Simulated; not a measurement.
# MgCl2O2H4, r2SCAN: a self-consistent calculation at fixed positions

Program: an electronic-structure code (development build), plane waves with its own PAW datasets. The cell is strained, with displaced atoms. It was generated, and needn't be a real material.

## Input

Lengths are in Å, energies in eV and positions fractional. Keys for the starting density, mixing and convergence are left out.

```yaml
crystal:
  lattice:
    - [3.704992, 4.285516, 0.035895]
    - [3.73238, -4.309184, -0.022174]
    - [0.565307, -0.026299, -3.583987]
  atoms:
    - { symbol: Mg, position: [0.003839, 0.993659, 0.002433] }
    - { symbol: Cl, position: [0.246438, 0.235291, 0.412608] }
    - { symbol: Cl, position: [0.764532, 0.751242, 0.594351] }
    - { symbol: O, position: [0.232148, 0.770813, 0.984837] }
    - { symbol: O, position: [0.770612, 0.240295, 0.991244] }
    - { symbol: H, position: [0.386507, 0.76291, 0.867042] }
    - { symbol: H, position: [0.221759, 0.606386, 0.12133] }
    - { symbol: H, position: [0.604605, 0.232027, 0.142558] }
    - { symbol: H, position: [0.776311, 0.38819, 0.849088] }
kpoints:
  mp_grid: { grid: [3, 3, 5], shift: [0.5, 0.5, 0.5] }
magnetization:
  spin_polarized: false
scf:
  occupations: { method: fermi_dirac }
  lower_state_search: "off"
hamiltonian:
  pseudopotentials: { kind: paw }
  xc: r2scan
basis:
  ecutwfc: 500
```

## Result

- Free energy: -5301.9828 eV per cell, -589.1092 eV per atom (its zero depends on the PAW datasets)
- Energy extrapolated to zero smearing: -5301.9828 eV per cell
- Valence electrons: 40
- k-points at the start of the run: 23
- Spin: not polarised

Electrons near each atom are the smooth valence density's integral over a sphere (radii in Å: Mg 1.40, Cl 1.28, O 0.95, H 0.66). The spheres may overlap, only waves up to 11 Å⁻¹ are summed, and the values aren't ionic charges.

| Atom | Electrons |
|---|---|
| Mg 1 | 9.27 |
| Cl 2 | 6.28 |
| Cl 3 | 6.29 |
| O 4 | 6.06 |
| O 5 | 6.03 |
| H 6 | 1.10 |
| H 7 | 0.96 |
| H 8 | 0.88 |
| H 9 | 1.15 |

Long-wave Fourier components of the smooth valence density, as its integral over the cell times exp(-iG·r), in electrons:

| h k l | d, Å | Re | Im |
|---|---|---|---|
| 0 1 0 | 5.597 | 9.26 | 0.30 |
| 1 0 0 | 5.574 | 9.73 | -0.25 |
| 1 -1 0 | 4.297 | 5.79 | -1.58 |
| 1 1 0 | 3.674 | 9.96 | -0.35 |
| 0 0 1 | 3.585 | 11.5 | 0.85 |
| 0 1 1 | 3.208 | 2.67 | 0.11 |
| 1 0 1 | 3.175 | 3.34 | 0.00 |
| 1 0 -1 | 2.877 | 11.0 | -0.29 |
| 0 1 -1 | 2.859 | 11.1 | 0.56 |
| 0 2 0 | 2.798 | -8.75 | 0.60 |
| 1 1 1 | 2.789 | 22.0 | 0.31 |
| 2 0 0 | 2.787 | -8.57 | 0.25 |
| 1 -1 -1 | 2.771 | -7.75 | 0.46 |
| 1 -1 1 | 2.734 | -7.48 | -0.87 |

This state isn't known to be the ground state.
